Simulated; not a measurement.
# LaSi2Co2, a composed functional: a self-consistent calculation at fixed positions

Program: an electronic-structure code (development build), plane waves with its own PAW datasets. The cell is strained, with displaced atoms. It was generated, and needn't be a real material.

## Input

Lengths are in Å, energies in eV and positions fractional. Keys for the starting density, mixing and convergence are left out.

```yaml
crystal:
  lattice:
    - [0.000966, 3.925932, -0.010477]
    - [3.897582, 0.000966, -0.011201]
    - [1.963325, 1.976591, -4.914945]
  atoms:
    - { symbol: La, position: [0.994424, 0.994498, 0.007141] }
    - { symbol: Si, position: [0.385173, 0.388003, 0.244862] }
    - { symbol: Si, position: [0.625017, 0.618198, 0.768096] }
    - { symbol: Co, position: [0.750904, 0.239433, 0.506928] }
    - { symbol: Co, position: [0.233786, 0.745269, 0.500584] }
kpoints:
  mp_grid: { grid: [3, 3, 2], shift: [0, 0, 0] }
magnetization:
  spin_polarized: false
scf:
  occupations: { method: fermi_dirac }
hamiltonian:
  pseudopotentials: { kind: paw }
  xc:
    exchange: pbe
    correlation: pbe
    exx: [{ coeff: 0.183, omega: 0.516 }, { coeff: 0.124 }]
basis:
  ecutwfc: 420
```

## Result

The hybrid ran on the mesh above. Its free energy and density were then corrected to a 5×5×4 mesh, by adding the change that a PBE run showed between the two meshes.

- Free energy: -17777.0964 eV per cell, -3555.4193 eV per atom (its zero depends on the PAW datasets)
- Valence electrons: 53
- k-points at the start of the run: 10
- Spin: not polarised

Electrons near each atom are the smooth valence density's integral over a sphere (radii in Å: La 1.40, Si 1.40, Co 1.39). The spheres may overlap, only waves up to 11 Å⁻¹ are summed, and the values aren't ionic charges.

| Atom | Electrons |
|---|---|
| La 1 | 8.40 |
| Si 2 | 3.87 |
| Si 3 | 3.86 |
| Co 4 | 17.04 |
| Co 5 | 17.05 |

Long-wave Fourier components of the smooth valence density, as its integral over the cell times exp(-iG·r), in electrons:

| h k l | d, Å | Re | Im |
|---|---|---|---|
| 0 0 1 | 4.904 | -22.5 | 0.37 |
| 1 0 1 | 3.651 | 0.84 | 0.09 |
| 1 0 0 | 3.638 | 4.40 | 0.35 |
| 0 1 1 | 3.629 | 3.00 | 0.10 |
| 0 1 0 | 3.615 | 3.32 | 0.27 |
| 1 1 1 | 2.767 | -19.1 | -1.86 |
| 1 -1 0 | 2.765 | -19.1 | -0.02 |
| 1 0 2 | 2.519 | 5.63 | -0.23 |
| 0 1 2 | 2.512 | 3.00 | -0.23 |
| 1 0 -1 | 2.506 | 2.67 | 0.16 |
| 0 1 -1 | 2.498 | 2.51 | 0.16 |
| 0 0 2 | 2.452 | 23.8 | -1.20 |
| 1 1 2 | 2.418 | 24.7 | 1.04 |
| 1 -1 -1 | 2.409 | 24.6 | 0.63 |

This state isn't known to be the ground state.
